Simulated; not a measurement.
# F2, a composed functional: a self-consistent calculation at fixed positions

Program: an electronic-structure code (development build), plane waves with its own PAW datasets. The system is an isolated atom, molecule or cluster in a periodic box.

## Input

Lengths are in Å, energies in eV and positions fractional. Keys for the starting density, mixing and convergence are left out.

```yaml
crystal:
  lattice:
    - [9.68118, 0.0, 0.0]
    - [0.0, 9.85599, 0.0]
    - [0.0, 0.0, 9.090045]
  atoms:
    - { symbol: F, position: [0.54896576, 0.436344664, 0.503595422], spin: 1.0 }
    - { symbol: F, position: [0.45103424, 0.563655336, 0.496404578], spin: -1.0 }
kpoints:
  mp_grid: { grid: [1, 1, 1], shift: [0, 0, 0] }
magnetization:
  spin_polarized: true
scf:
  occupations: { method: gaussian, width: 0.1271 }
hamiltonian:
  pseudopotentials: { kind: paw }
  xc: { exchange: pbesol, correlation: pbesol, exx: { coeff: 0.328 } }
basis:
  ecutwfc: 420
```

## Result

- Free energy: -1600.1763 eV per cell, -800.0881 eV per atom (its zero depends on the PAW datasets)
- Energy extrapolated to zero smearing: -1600.1763 eV per cell
- Valence electrons: 14
- k-points at the start of the run: 1
- Spin: collinear
- Total spin moment of the cell: about 0.0 μB

Electrons near each atom are the smooth valence density's integral over a sphere (radii in Å: F 0.96). The spheres may overlap, only waves up to 11 Å⁻¹ are summed, and the values aren't ionic charges. The spin moments are the program's own, from other spheres that don't overlap.

| Atom | Electrons | Spin moment, μB |
|---|---|---|
| F 1 | 6.43 | 0.19 |
| F 2 | 6.43 | -0.19 |

Long-wave Fourier components of the smooth valence density, as its integral over the cell times exp(-iG·r), in electrons:

| h k l | d, Å | Re | Im |
|---|---|---|---|
| 0 1 0 | 9.856 | -12.6 | 0.00 |
| 1 0 0 | 9.681 | -13.0 | 0.00 |
| 0 0 1 | 9.090 | -13.5 | 0.00 |
| 1 1 0 | 6.907 | 13.1 | 0.00 |
| 1 -1 0 | 6.907 | 10.1 | 0.00 |
| 0 1 1 | 6.682 | 12.2 | 0.00 |
| 0 1 -1 | 6.682 | 12.0 | 0.00 |
| 1 0 1 | 6.627 | 12.4 | 0.00 |
| 1 0 -1 | 6.627 | 12.6 | 0.00 |
| 1 1 1 | 5.499 | -12.7 | 0.00 |
| 1 1 -1 | 5.499 | -12.7 | 0.00 |
| 1 -1 1 | 5.499 | -9.58 | 0.00 |
| 1 -1 -1 | 5.499 | -9.95 | 0.00 |
| 0 2 0 | 4.928 | 8.78 | 0.00 |

This state isn't known to be the ground state.
